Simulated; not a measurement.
# Cs3Ge9, LDA: a self-consistent calculation at fixed positions

Program: an electronic-structure code (development build), plane waves with its own PAW datasets. The cell is a known structure type with other elements put in, at an estimated volume. It was generated, and needn't be a real material.

## Input

Lengths are in Å, energies in eV and positions fractional. Keys for the starting density, mixing and convergence are left out.

```yaml
crystal:
  lattice:
    - [0.0, 6.478594, 0.0]
    - [6.478594, 0.0, 0.0]
    - [3.239297, 3.239297, -8.020465]
  atoms:
    - { symbol: Cs, position: [0.0, 0.0, 0.0] }
    - { symbol: Ge, position: [0.606, 0.299, 0.788] }
    - { symbol: Ge, position: [0.701, 0.394, 0.212] }
    - { symbol: Ge, position: [0.606, 0.913, 0.788] }
    - { symbol: Ge, position: [0.087, 0.394, 0.212] }
    - { symbol: Ge, position: [0.5, 0.5, 0.0] }
    - { symbol: Ge, position: [0.776, 0.562, 0.448] }
    - { symbol: Ge, position: [0.438, 0.224, 0.552] }
    - { symbol: Ge, position: [0.776, 0.99, 0.448] }
    - { symbol: Ge, position: [0.01, 0.224, 0.552] }
    - { symbol: Cs, position: [0.367, 0.867, 0.266] }
    - { symbol: Cs, position: [0.133, 0.633, 0.734] }
kpoints:
  mp_grid: { grid: [3, 3, 3], shift: [0.0, 0.0, 0.5] }
magnetization:
  spin_polarized: false
scf:
  occupations: { method: fermi_dirac }
  lower_state_search: "off"
hamiltonian:
  pseudopotentials: { kind: paw }
  xc: lda
basis:
  ecutwfc: 420
```

## Result

- Free energy: -54455.3718 eV per cell, -4537.9476 eV per atom (its zero depends on the PAW datasets)
- Energy extrapolated to zero smearing: -54455.2525 eV per cell
- Valence electrons: 153
- k-points at the start of the run: 6
- Spin: not polarised

Electrons near each atom are the smooth valence density's integral over a sphere (radii in Å: Cs 1.40, Ge 1.40). The spheres may overlap, only waves up to 11 Å⁻¹ are summed, and the values aren't ionic charges.

| Atom | Electrons |
|---|---|
| Cs 1 | 6.68 |
| Ge 2 | 12.84 |
| Ge 3 | 12.84 |
| Ge 4 | 12.84 |
| Ge 5 | 12.84 |
| Ge 6 | 12.86 |
| Ge 7 | 12.72 |
| Ge 8 | 12.72 |
| Ge 9 | 12.72 |
| Ge 10 | 12.72 |
| Cs 11 | 6.70 |
| Cs 12 | 6.70 |

Long-wave Fourier components of the smooth valence density, as its integral over the cell times exp(-iG·r), in electrons:

| h k l | d, Å | Re | Im |
|---|---|---|---|
| 0 0 1 | 8.021 | -18.2 | 0.00 |
| 0 1 0 | 6.007 | -13.8 | -30.4 |
| 0 1 1 | 6.007 | -13.8 | 30.4 |
| 1 0 0 | 6.007 | -13.8 | 30.4 |
| 1 0 1 | 6.007 | -13.8 | -30.4 |
| 1 1 1 | 4.581 | 0.52 | 0.00 |
| 1 -1 0 | 4.581 | 0.52 | 0.00 |
| 0 1 2 | 4.124 | -13.4 | 6.60 |
| 0 1 -1 | 4.124 | -13.4 | -6.60 |
| 1 0 2 | 4.124 | -13.4 | -6.60 |
| 1 0 -1 | 4.124 | -13.4 | 6.60 |
| 0 0 2 | 4.010 | 2.23 | 0.00 |
| 1 1 0 | 3.978 | 3.48 | 0.00 |
| 1 1 2 | 3.978 | 3.48 | 0.00 |

This state isn't known to be the ground state.
